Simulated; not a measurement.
# NiO3La, PBE0: a self-consistent calculation at fixed positions

Program: an electronic-structure code (development build), plane waves with its own PAW datasets. The cell is a known structure type with other elements put in, then strained and with its atoms displaced. It was generated, and needn't be a real material.

## Input

Lengths are in Å, energies in eV and positions fractional. Keys for the starting density, mixing and convergence are left out.

```yaml
crystal:
  lattice:
    - [3.903695, -0.004318, -0.008942]
    - [-0.004318, 3.90978, 0.005389]
    - [-0.008942, 0.005389, 3.91286]
  atoms:
    - { symbol: Ni, position: [0.510438, 0.519831, 0.521663], spin: 2.0 }
    - { symbol: O, position: [0.508589, 0.463214, 0.00928], spin: 0.0 }
    - { symbol: O, position: [0.000489, 0.491943, 0.486052], spin: 0.0 }
    - { symbol: O, position: [0.454583, 0.052603, 0.49701], spin: 0.0 }
    - { symbol: La, position: [0.98904, 0.93887, 0.010624], spin: 0.0 }
kpoints:
  mp_grid: { grid: [5, 5, 5], shift: [0, 0, 0] }
magnetization:
  spin_polarized: true
scf:
  occupations: { method: gaussian, width: 0.0753 }
hamiltonian:
  pseudopotentials: { kind: paw }
  xc: pbe0
basis:
  ecutwfc: 420
```

## Result

- Free energy: -13795.6719 eV per cell, -2759.1344 eV per atom (its zero depends on the PAW datasets)
- Energy extrapolated to zero smearing: -13795.6717 eV per cell
- Valence electrons: 47
- k-points at the start of the run: 63
- Spin: collinear
- Total spin moment of the cell: about 0.0 μB

Electrons near each atom are the smooth valence density's integral over a sphere (radii in Å: Ni 1.38, O 0.95, La 1.40). The spheres may overlap, only waves up to 11 Å⁻¹ are summed, and the values aren't ionic charges. The spin moments are the program's own, from other spheres that don't overlap.

| Atom | Electrons | Spin moment, μB |
|---|---|---|
| Ni 1 | 18.45 | 0.01 |
| O 2 | 5.67 | 0.00 |
| O 3 | 5.68 | 0.00 |
| O 4 | 5.67 | 0.00 |
| La 5 | 8.03 | 0.00 |

Long-wave Fourier components of the smooth valence density, as its integral over the cell times exp(-iG·r), in electrons:

| h k l | d, Å | Re | Im |
|---|---|---|---|
| 0 0 1 | 3.913 | -14.2 | 0.79 |
| 0 1 0 | 3.910 | -14.7 | 0.91 |
| 1 0 0 | 3.904 | -14.1 | 0.18 |
| 1 0 -1 | 2.770 | 11.9 | 2.88 |
| 0 1 1 | 2.769 | 11.7 | -1.12 |
| 1 -1 0 | 2.765 | 12.5 | -3.76 |
| 0 1 -1 | 2.762 | 12.1 | 1.71 |
| 1 1 0 | 2.759 | 11.4 | -0.24 |
| 1 0 1 | 2.757 | 11.6 | -1.20 |
| 1 -1 -1 | 2.264 | 0.69 | -2.08 |
| 1 1 -1 | 2.256 | 0.86 | 2.14 |
| 1 1 1 | 2.254 | 1.61 | 5.31 |
| 1 -1 1 | 2.253 | 0.22 | 1.13 |
| 0 0 2 | 1.956 | 19.8 | -2.67 |

A later search on this cell and these settings reached a state 115 meV per atom lower, so the state above isn't the ground state.
